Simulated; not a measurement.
# MgRb, PBE: a self-consistent calculation at fixed positions

Program: an electronic-structure code (development build), plane waves with its own PAW datasets. The cell is a known structure type with other elements put in, then strained and with its atoms displaced. It was generated, and needn't be a real material.

## Input

Lengths are in Å, energies in eV and positions fractional. Keys for the starting density, mixing and convergence are left out.

```yaml
crystal:
  lattice:
    - [4.137324, -0.009367, -0.040177]
    - [-0.009367, 4.195317, 0.047105]
    - [-0.040177, 0.047105, 4.131017]
  atoms:
    - { symbol: Mg, position: [0.987972, 0.995166, 0.967748] }
    - { symbol: Rb, position: [0.521348, 0.503315, 0.526341] }
kpoints:
  mp_grid: { grid: [4, 4, 4], shift: [0.5, 0.0, 0.5] }
magnetization:
  spin_polarized: false
scf:
  occupations: { method: fermi_dirac, width: 0.011 }
  lower_state_search: "off"
hamiltonian:
  pseudopotentials: { kind: paw }
  xc: pbe
basis:
  ecutwfc: 420
```

## Result

- Free energy: -5190.1035 eV per cell, -2595.0518 eV per atom (its zero depends on the PAW datasets)
- Energy extrapolated to zero smearing: -5190.1027 eV per cell
- Valence electrons: 19
- k-points at the start of the run: 32
- Spin: not polarised

Electrons near each atom are the smooth valence density's integral over a sphere (radii in Å: Mg 1.40, Rb 1.40). The spheres may overlap, only waves up to 11 Å⁻¹ are summed, and the values aren't ionic charges.

| Atom | Electrons |
|---|---|
| Mg 1 | 8.81 |
| Rb 2 | 7.50 |

Long-wave Fourier components of the smooth valence density, as its integral over the cell times exp(-iG·r), in electrons:

| h k l | d, Å | Re | Im |
|---|---|---|---|
| 0 1 0 | 4.194 | 2.34 | 0.36 |
| 1 0 0 | 4.137 | 2.35 | 1.36 |
| 0 0 1 | 4.130 | 2.23 | 2.54 |
| 0 1 1 | 2.977 | 10.9 | 0.86 |
| 1 -1 0 | 2.951 | 11.0 | -0.14 |
| 1 0 -1 | 2.951 | 11.0 | -0.76 |
| 1 1 0 | 2.939 | 10.9 | 0.12 |
| 0 1 -1 | 2.910 | 10.8 | -0.62 |
| 1 0 1 | 2.895 | 10.4 | 0.75 |
| 1 -1 -1 | 2.436 | 3.30 | -1.16 |
| 1 1 1 | 2.397 | 3.27 | 2.86 |
| 1 1 -1 | 2.392 | 3.41 | -0.65 |
| 1 -1 1 | 2.368 | 3.38 | 2.34 |
| 0 2 0 | 2.097 | 8.06 | 0.27 |

This state isn't known to be the ground state.
